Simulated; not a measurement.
# C3Y3Hf3, r2SCAN: a self-consistent calculation at fixed positions

Program: an electronic-structure code (development build), plane waves with its own PAW datasets. The cell is a known structure type with other elements put in, then strained and with its atoms displaced. It was generated, and needn't be a real material.

## Input

Lengths are in Å, energies in eV and positions fractional. Keys for the starting density, mixing and convergence are left out.

```yaml
crystal:
  lattice:
    - [3.422275, 5.72269, -0.045993]
    - [-3.477716, 5.754699, -0.069737]
    - [0.014548, -0.04094, 4.072322]
  atoms:
    - { symbol: C, position: [0.326031, 0.33011, 0.504665] }
    - { symbol: C, position: [0.677341, 0.666817, 0.513073] }
    - { symbol: "Y", position: [0.57741, 0.425594, 0.984533] }
    - { symbol: "Y", position: [0.433867, 0.984659, 0.008148] }
    - { symbol: "Y", position: [0.000147, 0.571173, 0.012851] }
    - { symbol: C, position: [0.991548, 0.002681, 0.979064] }
    - { symbol: Hf, position: [0.245714, 0.751073, 0.501252] }
    - { symbol: Hf, position: [0.756938, 0.007786, 0.491328] }
    - { symbol: Hf, position: [0.995077, 0.246756, 0.488006] }
kpoints:
  mp_grid: { grid: [3, 3, 5], shift: [0.0, 0.5, 0.0] }
magnetization:
  spin_polarized: false
scf:
  occupations: { method: fermi_dirac }
  lower_state_search: "off"
hamiltonian:
  pseudopotentials: { kind: paw }
  xc: r2scan
basis:
  ecutwfc: 500
```

## Result

- Free energy: -59530.5221 eV per cell, -6614.5025 eV per atom (its zero depends on the PAW datasets)
- Energy extrapolated to zero smearing: -59530.3755 eV per cell
- Valence electrons: 123
- k-points at the start of the run: 23
- Spin: not polarised

Electrons near each atom are the smooth valence density's integral over a sphere (radii in Å: C 1.06, Y 1.40, Hf 1.40). The spheres may overlap, only waves up to 11 Å⁻¹ are summed, and the values aren't ionic charges.

| Atom | Electrons |
|---|---|
| C 1 | 3.45 |
| C 2 | 3.46 |
| Y 3 | 9.03 |
| Y 4 | 9.01 |
| Y 5 | 9.02 |
| C 6 | 3.44 |
| Hf 7 | 24.05 |
| Hf 8 | 24.13 |
| Hf 9 | 24.12 |

Long-wave Fourier components of the smooth valence density, as its integral over the cell times exp(-iG·r), in electrons:

| h k l | d, Å | Re | Im |
|---|---|---|---|
| 0 1 0 | 5.938 | 16.7 | -0.53 |
| 1 0 0 | 5.889 | 18.0 | 1.47 |
| 1 1 0 | 5.738 | 19.1 | -0.13 |
| 0 0 1 | 4.072 | -43.5 | -1.96 |
| 1 -1 0 | 3.450 | -18.9 | 27.6 |
| 0 1 -1 | 3.384 | -17.5 | 2.59 |
| 1 2 0 | 3.359 | -14.8 | 25.1 |
| 1 0 -1 | 3.356 | -20.3 | 1.85 |
| 1 1 -1 | 3.352 | -20.0 | -2.16 |
| 1 0 1 | 3.342 | -18.9 | -2.07 |
| 0 1 1 | 3.333 | -19.7 | 0.12 |
| 2 1 0 | 3.332 | -15.1 | -24.0 |
| 1 1 1 | 3.289 | -20.2 | 0.70 |
| 0 2 0 | 2.969 | -6.11 | -1.17 |

This state isn't known to be the ground state.
